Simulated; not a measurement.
# BaGaHCu, PBE: a self-consistent calculation at fixed positions

Program: an electronic-structure code (development build), plane waves with its own PAW datasets. The cell is a known structure type with other elements put in, at an estimated volume. It was generated, and needn't be a real material.

## Input

Lengths are in Å, energies in eV and positions fractional. Keys for the starting density, mixing and convergence are left out.

```yaml
crystal:
  lattice:
    - [4.34771753, 0.0, 0.0]
    - [-2.17385927, 3.7652336, 0.0]
    - [0.0, 0.0, 5.05246957]
  atoms:
    - { symbol: Ba, position: [0.0, 0.0, 0.0] }
    - { symbol: Ga, position: [0.6667, 0.3333, 0.5509] }
    - { symbol: H, position: [0.6667, 0.3333, 0.8737] }
    - { symbol: Cu, position: [0.3333, 0.6667, 0.4424], spin: 1, spin_axis: [1.0, 0.0, 0.0] }
kpoints:
  mp_grid: { grid: [5, 5, 4], shift: [0.0, 0.0, 0.0] }
magnetization:
  noncollinear: true
  spin_orbit: false
  spin_spiral: { q: [0.0, 0.0, 0.5] }
scf:
  occupations: { method: cold, width: 0.102 }
hamiltonian:
  pseudopotentials: { kind: paw }
  xc: pbe
basis:
  ecutwfc: 420
```

## Result

- Free energy: -16374.2929 eV per cell, -4093.5732 eV per atom (its zero depends on the PAW datasets)
- Energy extrapolated to zero smearing: -16374.2938 eV per cell
- Valence electrons: 43
- k-points at the start of the run: 33
- Spin: spinor wavefunctions, with every site's spin moment under 0.01 μB

Electrons near each atom are the smooth valence density's integral over a sphere (radii in Å: Ba 1.40, Ga 1.40, H 0.66, Cu 1.40). The spheres may overlap, only waves up to 11 Å⁻¹ are summed, and the values aren't ionic charges.

| Atom | Electrons |
|---|---|
| Ba 1 | 7.40 |
| Ga 2 | 12.16 |
| H 3 | 0.70 |
| Cu 4 | 18.41 |

Long-wave Fourier components of the smooth valence density, as its integral over the cell times exp(-iG·r), in electrons:

| h k l | d, Å | Re | Im |
|---|---|---|---|
| 0 0 1 | 5.053 | -19.7 | -1.93 |
| 1 -1 0 | 3.765 | -8.56 | 4.25 |
| 0 1 0 | 3.765 | -8.54 | 4.25 |
| 1 0 0 | 3.765 | -8.54 | -4.25 |
| 1 -1 1 | 3.019 | 21.7 | -3.92 |
| 1 -1 -1 | 3.019 | 6.96 | -5.71 |
| 0 1 1 | 3.019 | 21.7 | -3.92 |
| 0 1 -1 | 3.019 | 6.94 | -5.71 |
| 1 0 1 | 3.019 | 6.94 | 5.71 |
| 1 0 -1 | 3.019 | 21.7 | 3.92 |
| 0 0 2 | 2.526 | 18.9 | 4.68 |
| 1 -2 0 | 2.174 | 21.4 | 0.00 |
| 2 -1 0 | 2.174 | 21.4 | 0.00 |
| 1 1 0 | 2.174 | 21.4 | 0.00 |

This state isn't known to be the ground state.
